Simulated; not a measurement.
# SnRb2Br6, r2SCAN: a self-consistent calculation at fixed positions

Program: an electronic-structure code (development build), plane waves with its own PAW datasets. The cell is a known structure type with other elements put in, then strained and with its atoms displaced. It was generated, and needn't be a real material.

## Input

Lengths are in Å, energies in eV and positions fractional. Keys for the starting density, mixing and convergence are left out.

```yaml
crystal:
  lattice:
    - [-0.008134, 5.213156, 5.185495]
    - [5.215706, -0.07588, 5.253241]
    - [5.191976, 5.257173, -0.05215]
  atoms:
    - { symbol: Sn, position: [0.967759, 0.984407, 0.012793] }
    - { symbol: Rb, position: [0.282422, 0.232424, 0.234296] }
    - { symbol: Rb, position: [0.765057, 0.76797, 0.736268] }
    - { symbol: Br, position: [0.727109, 0.234473, 0.24874] }
    - { symbol: Br, position: [0.246041, 0.787099, 0.208793] }
    - { symbol: Br, position: [0.191074, 0.821286, 0.724836] }
    - { symbol: Br, position: [0.76315, 0.219705, 0.778545] }
    - { symbol: Br, position: [0.268157, 0.245782, 0.722806] }
    - { symbol: Br, position: [0.766944, 0.764902, 0.206876] }
kpoints:
  mp_grid: { grid: [3, 3, 3], shift: [0.5, 0.0, 0.0] }
magnetization:
  spin_polarized: false
scf:
  occupations: { method: fermi_dirac, width: 0.0571 }
  lower_state_search: "off"
hamiltonian:
  pseudopotentials: { kind: paw }
  xc: r2scan
basis:
  ecutwfc: 500
```

## Result

- Free energy: -29361.6930 eV per cell, -3262.4103 eV per atom (its zero depends on the PAW datasets)
- Energy extrapolated to zero smearing: -29361.6930 eV per cell
- Valence electrons: 74
- k-points at the start of the run: 14
- Spin: not polarised

Electrons near each atom are the smooth valence density's integral over a sphere (radii in Å: Sn 1.40, Rb 1.40, Br 1.40). The spheres may overlap, only waves up to 11 Å⁻¹ are summed, and the values aren't ionic charges.

| Atom | Electrons |
|---|---|
| Sn 1 | 12.72 |
| Rb 2 | 7.45 |
| Rb 3 | 7.45 |
| Br 4 | 6.17 |
| Br 5 | 6.15 |
| Br 6 | 6.26 |
| Br 7 | 6.30 |
| Br 8 | 6.10 |
| Br 9 | 6.38 |

Long-wave Fourier components of the smooth valence density, as the integral over the cell of the density times exp(-iG·r), in electrons:

| h k l | d, Å | Re | Im |
|---|---|---|---|
| 0 1 0 | 6.117 | 19.4 | 0.35 |
| 0 0 1 | 6.080 | 14.0 | -0.58 |
| 1 0 0 | 6.013 | 12.5 | 2.61 |
| 1 1 1 | 6.001 | 12.3 | 2.60 |
| 1 0 1 | 5.272 | 8.05 | 6.67 |
| 1 1 0 | 5.244 | 7.91 | 7.21 |
| 0 1 1 | 5.208 | 8.68 | 2.09 |
| 0 1 -1 | 3.761 | 12.0 | 1.27 |
| 1 -1 0 | 3.716 | 13.1 | -4.16 |
| 1 2 1 | 3.701 | 11.6 | 1.83 |
| 1 1 2 | 3.694 | 11.8 | 1.77 |
| 1 0 -1 | 3.690 | 11.4 | 0.87 |
| 2 1 1 | 3.676 | 10.0 | 5.47 |
| 1 -1 1 | 3.200 | 7.18 | 1.69 |

This state isn't known to be the ground state.
